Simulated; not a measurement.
# Ge2Ru2Tb, r2SCAN: a self-consistent calculation at fixed positions

Program: an electronic-structure code (development build), plane waves with its own PAW datasets. The cell is a crystal's, with a point defect. It was generated, and needn't be a real material.

## Input

Lengths are in Å, energies in eV and positions fractional. Keys for the starting density, mixing and convergence are left out.

```yaml
crystal:
  lattice:
    - [-0.031357, 4.184298, -0.030874]
    - [4.445616, -0.031357, 0.063512]
    - [2.133065, 2.112475, -4.96217]
  atoms:
    - { symbol: Ge, position: [0.333381, 0.379119, 0.229881] }
    - { symbol: Ge, position: [0.599358, 0.610261, 0.75896] }
    - { symbol: Ru, position: [0.764109, 0.271345, 0.481707] }
    - { symbol: Tb, position: [0.222638, 0.724843, 0.520158] }
    - { symbol: Ru, position: [0.002568, 0.059734, 0.994587] }
kpoints:
  mp_grid: { grid: [5, 5, 4], shift: [0.5, 0.0, 0.5] }
magnetization:
  spin_polarized: false
scf:
  occupations: { method: fermi_dirac }
hamiltonian:
  pseudopotentials: { kind: paw }
  xc: r2scan
basis:
  ecutwfc: 500
```

## Result

- Free energy: -30334.3322 eV per cell, -6066.8664 eV per atom (its zero depends on the PAW datasets)
- Energy extrapolated to zero smearing: -30334.2257 eV per cell
- Valence electrons: 79
- k-points at the start of the run: 50
- Spin: not polarised

Electrons near each atom are the smooth valence density's integral over a sphere (radii in Å: Ge 1.40, Ru 1.40, Tb 1.40). The spheres may overlap, only waves up to 11 Å⁻¹ are summed, and the values aren't ionic charges.

| Atom | Electrons |
|---|---|
| Ge 1 | 13.47 |
| Ge 2 | 13.47 |
| Ru 3 | 15.29 |
| Tb 4 | 17.28 |
| Ru 5 | 14.65 |

Long-wave Fourier components of the smooth valence density, as its integral over the cell times exp(-iG·r), in electrons:

| h k l | d, Å | Re | Im |
|---|---|---|---|
| 0 0 1 | 4.976 | -13.1 | 0.97 |
| 0 1 0 | 4.102 | -9.47 | -3.03 |
| 0 1 1 | 4.015 | -4.28 | -7.17 |
| 1 0 1 | 3.877 | -5.68 | -2.10 |
| 1 0 0 | 3.837 | 0.72 | -5.10 |
| 1 -1 0 | 3.068 | 6.76 | 6.36 |
| 1 1 1 | 3.025 | 6.65 | 0.62 |
| 0 1 -1 | 2.696 | 23.9 | -5.26 |
| 1 -1 1 | 2.648 | 30.0 | 4.18 |
| 0 1 2 | 2.622 | 20.7 | 0.51 |
| 1 0 2 | 2.618 | 15.4 | 1.08 |
| 1 1 0 | 2.596 | 25.5 | -1.75 |
| 1 0 -1 | 2.582 | 15.3 | 3.34 |
| 1 -1 -1 | 2.577 | 25.7 | 3.41 |

This state isn't known to be the ground state.
